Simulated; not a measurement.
# LaPbGa3, PBE: a self-consistent calculation at fixed positions

Program: an electronic-structure code (development build), plane waves with its own PAW datasets. The cell is a known structure type with other elements put in, at an estimated volume. It was generated, and needn't be a real material.

## Input

Lengths are in Å, energies in eV and positions fractional. Keys for the starting density, mixing and convergence are left out.

```yaml
crystal:
  lattice:
    - [0.0, 4.538709, 0.0]
    - [4.538709, 0.0, 0.0]
    - [2.269355, 2.269355, -5.535092]
  atoms:
    - { symbol: La, position: [0.1336, 0.1336, 0.7328] }
    - { symbol: Pb, position: [0.5204, 0.5204, 0.9592] }
    - { symbol: Ga, position: [0.8827, 0.3827, 0.2346] }
    - { symbol: Ga, position: [0.3827, 0.8827, 0.2346] }
    - { symbol: Ga, position: [0.7515, 0.7515, 0.497] }
kpoints:
  mp_grid: { grid: [4, 4, 3], shift: [0.5, 0.5, 0.0] }
magnetization:
  spin_polarized: false
scf:
  occupations: { method: gaussian, width: 0.036 }
  lower_state_search: "off"
hamiltonian:
  pseudopotentials: { kind: paw }
  xc: pbe
basis:
  ecutwfc: 420
```

## Result

- Free energy: -29506.3724 eV per cell, -5901.2745 eV per atom (its zero depends on the PAW datasets)
- Energy extrapolated to zero smearing: -29506.3710 eV per cell
- Valence electrons: 64
- k-points at the start of the run: 16
- Spin: not polarised

Electrons near each atom are the smooth valence density's integral over a sphere (radii in Å: La 1.40, Pb 1.40, Ga 1.40). The spheres may overlap, only waves up to 11 Å⁻¹ are summed, and the values aren't ionic charges.

| Atom | Electrons |
|---|---|
| La 1 | 8.16 |
| Pb 2 | 12.34 |
| Ga 3 | 12.04 |
| Ga 4 | 12.04 |
| Ga 5 | 12.15 |

Long-wave Fourier components of the smooth valence density, as its integral over the cell times exp(-iG·r), in electrons:

| h k l | d, Å | Re | Im |
|---|---|---|---|
| 0 0 1 | 5.535 | 0.87 | -12.4 |
| 0 1 0 | 4.199 | -5.55 | 7.24 |
| 1 0 0 | 4.199 | -5.55 | 7.24 |
| 0 1 1 | 4.199 | -5.57 | -7.26 |
| 1 0 1 | 4.199 | -5.57 | -7.26 |
| 1 1 1 | 3.209 | 2.99 | 0.00 |
| 1 -1 0 | 3.209 | 2.98 | 0.00 |
| 0 1 2 | 2.863 | -9.80 | 8.28 |
| 0 1 -1 | 2.863 | -9.80 | -8.28 |
| 1 0 2 | 2.863 | -9.80 | 8.28 |
| 1 0 -1 | 2.863 | -9.80 | -8.28 |
| 1 1 2 | 2.776 | -4.07 | 22.3 |
| 1 1 0 | 2.776 | -4.06 | -22.3 |
| 1 -1 1 | 2.776 | -4.06 | 22.3 |

This state isn't known to be the ground state.
